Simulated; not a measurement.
# Cu2Se2, PBE +U: a self-consistent calculation at fixed positions

Program: an electronic-structure code (development build), plane waves with its own PAW datasets. The cell is a known structure type with other elements put in, at an estimated volume. It was generated, and needn't be a real material.

## Input

Lengths are in Å, energies in eV and positions fractional. Keys for the starting density, mixing and convergence are left out.

```yaml
crystal:
  lattice:
    - [2.82655487, 2.82655487, 0.0]
    - [-2.82655487, 2.82655487, 0.0]
    - [0.0, 0.0, 5.65310973]
  atoms:
    - { symbol: Cu, position: [0.0, 0.0, 0.0], spin: 1.0 }
    - { symbol: Cu, position: [0.5, 0.5, 0.5], spin: 1.0 }
    - { symbol: Se, position: [0.5, 0.0, 0.25] }
    - { symbol: Se, position: [0.0, 0.5, 0.75] }
kpoints:
  mp_grid: { grid: [5, 5, 3], shift: [0.5, 0.5, 0.5] }
magnetization:
  spin_polarized: true
scf:
  occupations: { method: fermi_dirac }
hamiltonian:
  pseudopotentials: { kind: paw }
  xc: pbe
  hubbard:
    projectors: all-electron-ortho-atomic
    sites: [{ species: Cu, l: d, u_eff: 5.68 }]
basis:
  ecutwfc: 420
```

## Result

- Free energy: -24187.3935 eV per cell, -6046.8484 eV per atom (its zero depends on the PAW datasets)
- Energy extrapolated to zero smearing: -24187.3302 eV per cell
- Valence electrons: 70
- k-points at the start of the run: 12
- Spin: collinear, with every site's spin moment under 0.01 μB

Electrons near each atom are the smooth valence density's integral over a sphere (radii in Å: Cu 1.40, Se 1.40). The spheres may overlap, only waves up to 11 Å⁻¹ are summed, and the values aren't ionic charges.

| Atom | Electrons |
|---|---|
| Cu 1 | 18.46 |
| Cu 2 | 18.46 |
| Se 3 | 14.91 |
| Se 4 | 14.91 |

Long-wave Fourier components of the smooth valence density, as the integral over the cell of the density times exp(-iG·r), in electrons:

| h k l | d, Å | Re | Im |
|---|---|---|---|
| 1 0 1 | 3.264 | 30.2 | 22.8 |
| 1 0 -1 | 3.264 | 30.2 | -22.8 |
| 0 1 1 | 3.264 | 30.2 | -22.8 |
| 0 1 -1 | 3.264 | 30.2 | 22.8 |
| 1 -1 0 | 2.827 | 7.54 | 0.00 |
| 1 1 0 | 2.827 | 7.54 | 0.00 |
| 0 0 2 | 2.827 | 7.52 | 0.00 |
| 2 0 0 | 1.999 | 38.4 | 0.00 |
| 0 2 0 | 1.999 | 38.4 | 0.00 |
| 1 -1 2 | 1.999 | 38.4 | 0.00 |
| 1 -1 -2 | 1.999 | 38.4 | 0.00 |
| 1 1 2 | 1.999 | 38.4 | 0.00 |
| 1 1 -2 | 1.999 | 38.4 | 0.00 |
| 2 1 1 | 1.704 | 19.8 | -13.1 |

This state isn't known to be the ground state.
